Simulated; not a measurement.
# Sn2TmLuAg2, r2SCAN: a self-consistent calculation at fixed positions

Program: an electronic-structure code (development build), plane waves with its own PAW datasets. The cell is a crystal's, with a point defect. It was generated, and needn't be a real material.

## Input

Lengths are in Å, energies in eV and positions fractional. Keys for the starting density, mixing and convergence are left out.

```yaml
crystal:
  lattice:
    - [4.669682, 0.01714, -0.002616]
    - [-2.319997, 3.953631, 0.049573]
    - [-0.004081, 0.086958, 7.200449]
  atoms:
    - { symbol: Sn, position: [0.29021, 0.700655, 0.264493] }
    - { symbol: Sn, position: [0.646313, 0.299451, 0.728392] }
    - { symbol: Tm, position: [0.033022, 0.997245, 0.024879] }
    - { symbol: Lu, position: [0.027551, 0.007263, 0.4663] }
    - { symbol: Ag, position: [0.347376, 0.667178, 0.642983] }
    - { symbol: Ag, position: [0.670052, 0.333312, 0.197879] }
kpoints:
  mp_grid: { grid: [5, 5, 3], shift: [0.5, 0.0, 0.5] }
magnetization:
  spin_polarized: false
scf:
  occupations: { method: fermi_dirac }
  lower_state_search: standard
hamiltonian:
  pseudopotentials: { kind: paw }
  xc: r2scan
basis:
  ecutwfc: 500
```

## Result

- Free energy: -54952.5117 eV per cell, -9158.7519 eV per atom (its zero depends on the PAW datasets)
- Energy extrapolated to zero smearing: -54952.3357 eV per cell
- Valence electrons: 114
- k-points at the start of the run: 38
- Spin: not polarised

Electrons near each atom are the smooth valence density's integral over a sphere (radii in Å: Sn 1.40, Tm 1.40, Lu 1.40, Ag 1.40). The spheres may overlap, only waves up to 11 Å⁻¹ are summed, and the values aren't ionic charges.

| Atom | Electrons |
|---|---|
| Sn 1 | 12.67 |
| Sn 2 | 12.38 |
| Tm 3 | 20.90 |
| Lu 4 | 22.94 |
| Ag 5 | 18.33 |
| Ag 6 | 18.35 |

Long-wave Fourier components of the smooth valence density, as its integral over the cell times exp(-iG·r), in electrons:

| h k l | d, Å | Re | Im |
|---|---|---|---|
| 0 0 1 | 7.199 | -9.76 | -11.1 |
| 1 0 0 | 4.036 | 12.7 | -8.10 |
| 1 -1 0 | 4.010 | 8.79 | -8.75 |
| 0 1 0 | 3.961 | 16.7 | -0.54 |
| 0 0 2 | 3.599 | 0.88 | -20.9 |
| 1 0 1 | 3.538 | 5.40 | 0.92 |
| 1 -1 -1 | 3.523 | 11.1 | -10.9 |
| 0 1 1 | 3.507 | -2.10 | -15.4 |
| 1 0 -1 | 3.504 | -0.67 | 20.3 |
| 1 -1 1 | 3.483 | -8.71 | -14.3 |
| 0 1 -1 | 3.436 | 4.91 | -4.47 |
| 1 0 2 | 2.701 | 40.3 | 2.81 |
| 0 1 2 | 2.697 | 39.8 | 16.4 |
| 1 -1 -2 | 2.696 | 42.6 | -8.01 |

This state isn't known to be the ground state.
